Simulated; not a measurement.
# Cs2Br6Cd2, r2SCAN0: a self-consistent calculation at fixed positions

Program: an electronic-structure code (development build), plane waves with its own PAW datasets. The cell is strained, with displaced atoms. It was generated, and needn't be a real material.

## Input

Lengths are in Å, energies in eV and positions fractional. Keys for the starting density, mixing and convergence are left out.

```yaml
crystal:
  lattice:
    - [7.77693, -0.066771, -0.132223]
    - [-3.94629, 6.975868, -0.056873]
    - [-0.113132, -0.121506, 6.669268]
  atoms:
    - { symbol: Cs, position: [0.669551, 0.329342, 0.249496] }
    - { symbol: Cs, position: [0.321788, 0.656917, 0.75572] }
    - { symbol: Br, position: [0.163601, 0.826859, 0.253883] }
    - { symbol: Br, position: [0.328661, 0.161585, 0.746708] }
    - { symbol: Br, position: [0.178514, 0.3394, 0.255248] }
    - { symbol: Br, position: [0.821353, 0.163442, 0.74624] }
    - { symbol: Br, position: [0.673907, 0.838089, 0.257332] }
    - { symbol: Br, position: [0.830637, 0.66912, 0.738005] }
    - { symbol: Cd, position: [0.996164, 0.000607, 0.999656] }
    - { symbol: Cd, position: [0.003385, 0.999227, 0.487526] }
kpoints:
  mp_grid: { grid: [2, 2, 2], shift: [0, 0, 0] }
magnetization:
  spin_polarized: false
scf:
  occupations: { method: fermi_dirac, width: 0.0142 }
hamiltonian:
  pseudopotentials: { kind: paw }
  xc: r2scan0
basis:
  ecutwfc: 500
```

## Result

The hybrid ran on the mesh above. Its free energy and density were then corrected to a 3×3×3 mesh, by adding the change that an r2SCAN run showed between the two meshes.

- Free energy: -44677.2698 eV per cell, -4467.7270 eV per atom (its zero depends on the PAW datasets)
- Valence electrons: 100
- k-points at the start of the run: 8
- Spin: not polarised

Electrons near each atom are the smooth valence density's integral over a sphere (radii in Å: Cs 1.40, Br 1.40, Cd 1.40). The spheres may overlap, only waves up to 11 Å⁻¹ are summed, and the values aren't ionic charges.

| Atom | Electrons |
|---|---|
| Cs 1 | 6.66 |
| Cs 2 | 6.66 |
| Br 3 | 6.10 |
| Br 4 | 6.10 |
| Br 5 | 6.09 |
| Br 6 | 6.09 |
| Br 7 | 6.12 |
| Br 8 | 6.10 |
| Cd 9 | 18.47 |
| Cd 10 | 18.55 |

Long-wave Fourier components of the smooth valence density, as the integral over the cell of the density times exp(-iG·r), in electrons:

| h k l | d, Å | Re | Im |
|---|---|---|---|
| 0 1 0 | 6.938 | 35.3 | 0.04 |
| 1 -1 0 | 6.833 | 35.0 | -0.04 |
| 1 0 0 | 6.730 | 35.4 | 0.05 |
| 0 0 1 | 6.663 | -1.01 | -1.35 |
| 0 1 -1 | 4.896 | 0.76 | 0.86 |
| 1 0 -1 | 4.852 | -1.20 | 1.54 |
| 1 -1 -1 | 4.800 | 0.41 | 2.50 |
| 1 -1 1 | 4.742 | -1.21 | -0.23 |
| 0 1 1 | 4.721 | -0.92 | -1.46 |
| 1 0 1 | 4.627 | 0.61 | -0.93 |
| 1 -2 0 | 4.006 | 31.6 | -0.72 |
| 1 1 0 | 3.944 | 31.5 | 1.90 |
| 2 -1 0 | 3.886 | 31.2 | -0.48 |
| 0 2 0 | 3.469 | 15.1 | -0.31 |

This state isn't known to be the ground state.
